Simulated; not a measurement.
# Si8Ir8Ho8, LDA: a self-consistent calculation at fixed positions

Program: an electronic-structure code (development build), plane waves with its own PAW datasets. The cell is disordered. It was generated, and needn't be a real material.

## Input

Lengths are in Å, energies in eV and positions fractional. Keys for the starting density, mixing and convergence are left out.

```yaml
crystal:
  lattice:
    - [7.389802, -0.780247, -0.701593]
    - [-0.602462, 6.952438, 0.633628]
    - [-1.103938, -1.425191, 8.390929]
  atoms:
    - { symbol: Si, position: [0.623748, 0.426735, 0.327214] }
    - { symbol: Si, position: [0.773107, 0.857434, 0.68232] }
    - { symbol: Si, position: [0.519214, 0.884701, 0.774135] }
    - { symbol: Si, position: [0.354232, 0.102502, 0.612469] }
    - { symbol: Si, position: [0.507912, 0.039577, 0.396587] }
    - { symbol: Si, position: [0.785426, 0.967165, 0.934673] }
    - { symbol: Si, position: [0.527122, 0.597893, 0.116261] }
    - { symbol: Si, position: [0.643434, 0.41992, 0.95875] }
    - { symbol: Ir, position: [0.139877, 0.969946, 0.12841] }
    - { symbol: Ir, position: [0.121889, 0.39192, 0.754598] }
    - { symbol: Ir, position: [0.084201, 0.042, 0.822829] }
    - { symbol: Ir, position: [0.35339, 0.284685, 0.999359] }
    - { symbol: Ir, position: [0.204181, 0.752792, 0.737652] }
    - { symbol: Ir, position: [0.811651, 0.554862, 0.583524] }
    - { symbol: Ir, position: [0.708487, 0.761033, 0.360991] }
    - { symbol: Ir, position: [0.340298, 0.785946, 0.496676] }
    - { symbol: Ho, position: [0.473853, 0.51408, 0.684881] }
    - { symbol: Ho, position: [0.99708, 0.557127, 0.339824] }
    - { symbol: Ho, position: [0.004454, 0.301427, 0.044996] }
    - { symbol: Ho, position: [0.644095, 0.120613, 0.149448] }
    - { symbol: Ho, position: [0.285824, 0.289564, 0.356265] }
    - { symbol: Ho, position: [0.927292, 0.667367, 0.907962] }
    - { symbol: Ho, position: [0.719425, 0.212688, 0.722789] }
    - { symbol: Ho, position: [0.964862, 0.09647, 0.501574] }
kpoints:
  mp_grid: { grid: [3, 3, 2], shift: [0.5, 0.5, 0.0] }
magnetization:
  spin_polarized: false
scf:
  occupations: { method: fermi_dirac }
  lower_state_search: "off"
hamiltonian:
  pseudopotentials: { kind: paw }
  xc: lda
basis:
  ecutwfc: 420
```

## Result

- Free energy: -186957.6317 eV per cell, -7789.9013 eV per atom (its zero depends on the PAW datasets)
- Energy extrapolated to zero smearing: -186955.2931 eV per cell
- Valence electrons: 336
- k-points at the start of the run: 10
- Spin: not polarised

Electrons near each atom are the smooth valence density's integral over a sphere (radii in Å: Si 1.40, Ir 1.40, Ho 1.40). The spheres may overlap, only waves up to 11 Å⁻¹ are summed, and the values aren't ionic charges.

| Atom | Electrons |
|---|---|
| Si 1 | 4.08 |
| Si 2 | 4.33 |
| Si 3 | 4.35 |
| Si 4 | 3.83 |
| Si 5 | 3.76 |
| Si 6 | 4.20 |
| Si 7 | 3.76 |
| Si 8 | 4.09 |
| Ir 9 | 15.86 |
| Ir 10 | 16.16 |
| Ir 11 | 16.44 |
| Ir 12 | 16.31 |
| Ir 13 | 16.31 |
| Ir 14 | 16.35 |
| Ir 15 | 16.26 |
| Ir 16 | 16.33 |
| Ho 17 | 19.42 |
| Ho 18 | 19.21 |
| Ho 19 | 19.49 |
| Ho 20 | 19.34 |
| Ho 21 | 19.40 |
| Ho 22 | 19.53 |
| Ho 23 | 19.58 |
| Ho 24 | 19.25 |

Long-wave Fourier components of the smooth valence density, as its integral over the cell times exp(-iG·r), in electrons:

| h k l | d, Å | Re | Im |
|---|---|---|---|
| 0 0 1 | 8.355 | -12.0 | 28.4 |
| 1 0 0 | 7.139 | 43.5 | -6.84 |
| 0 1 0 | 6.828 | -13.2 | -27.6 |
| 1 0 -1 | 6.133 | 13.2 | -13.7 |
| 0 1 -1 | 5.596 | 23.8 | -14.0 |
| 1 -1 0 | 5.570 | 9.40 | -4.75 |
| 0 1 1 | 5.024 | 4.13 | -47.1 |
| 1 0 1 | 4.920 | 19.2 | 1.27 |
| 1 -1 -1 | 4.821 | 0.72 | -10.8 |
| 1 1 0 | 4.476 | -5.12 | 0.30 |
| 1 -1 1 | 4.468 | -2.95 | -19.3 |
| 1 1 -1 | 4.342 | -14.7 | -29.9 |
| 0 0 2 | 4.178 | -9.96 | 3.13 |
| 1 0 -2 | 4.010 | 2.80 | -28.6 |

This state isn't known to be the ground state.
